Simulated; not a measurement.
# Sr2Sn2, PBE: a self-consistent calculation at fixed positions

Program: an electronic-structure code (development build), plane waves with its own PAW datasets. The cell is a known structure type with other elements put in, then strained and with its atoms displaced. It was generated, and needn't be a real material.

## Input

Lengths are in Å, energies in eV and positions fractional. Keys for the starting density, mixing and convergence are left out.

```yaml
crystal:
  lattice:
    - [4.727432, -0.024267, 0.011642]
    - [2.394502, -5.784142, 0.060006]
    - [-0.011274, 0.041362, -4.503599]
  atoms:
    - { symbol: Sr, position: [0.186735, 0.724779, 0.780041] }
    - { symbol: Sr, position: [0.89322, 0.262433, 0.243082] }
    - { symbol: Sn, position: [0.377208, 0.197833, 0.741403] }
    - { symbol: Sn, position: [0.550941, 0.808393, 0.250573] }
kpoints:
  mp_grid: { grid: [4, 3, 4], shift: [0.0, 0.5, 0.5] }
magnetization:
  spin_polarized: false
scf:
  occupations: { method: fermi_dirac }
  lower_state_search: "off"
hamiltonian:
  pseudopotentials: { kind: paw }
  xc: pbe
basis:
  ecutwfc: 420
```

## Result

- Free energy: -19138.4036 eV per cell, -4784.6009 eV per atom (its zero depends on the PAW datasets)
- Energy extrapolated to zero smearing: -19138.3758 eV per cell
- Valence electrons: 48
- k-points at the start of the run: 24
- Spin: not polarised

Electrons near each atom are the smooth valence density's integral over a sphere (radii in Å: Sr 1.40, Sn 1.40). The spheres may overlap, only waves up to 11 Å⁻¹ are summed, and the values aren't ionic charges.

| Atom | Electrons |
|---|---|
| Sr 1 | 8.15 |
| Sr 2 | 8.12 |
| Sn 3 | 12.34 |
| Sn 4 | 12.36 |

Long-wave Fourier components of the smooth valence density, as the integral over the cell of the density times exp(-iG·r), in electrons:

| h k l | d, Å | Re | Im |
|---|---|---|---|
| 0 1 0 | 5.771 | 6.28 | -0.23 |
| 0 0 1 | 4.503 | 0.93 | -0.14 |
| 1 1 0 | 4.391 | -6.87 | -5.40 |
| 1 0 0 | 4.359 | -9.89 | -6.05 |
| 0 1 -1 | 3.583 | -7.19 | 2.03 |
| 0 1 1 | 3.519 | 6.45 | 0.45 |
| 1 1 -1 | 3.162 | 18.4 | 0.95 |
| 1 0 1 | 3.136 | 16.8 | -0.36 |
| 1 0 -1 | 3.128 | -15.1 | -0.44 |
| 1 1 1 | 3.126 | -15.6 | -0.75 |
| 1 2 0 | 2.999 | -1.86 | 2.12 |
| 1 -1 0 | 2.969 | -4.49 | 2.96 |
| 0 2 0 | 2.885 | -20.8 | -0.21 |
| 1 2 -1 | 2.517 | 16.5 | 1.69 |

This state isn't known to be the ground state.
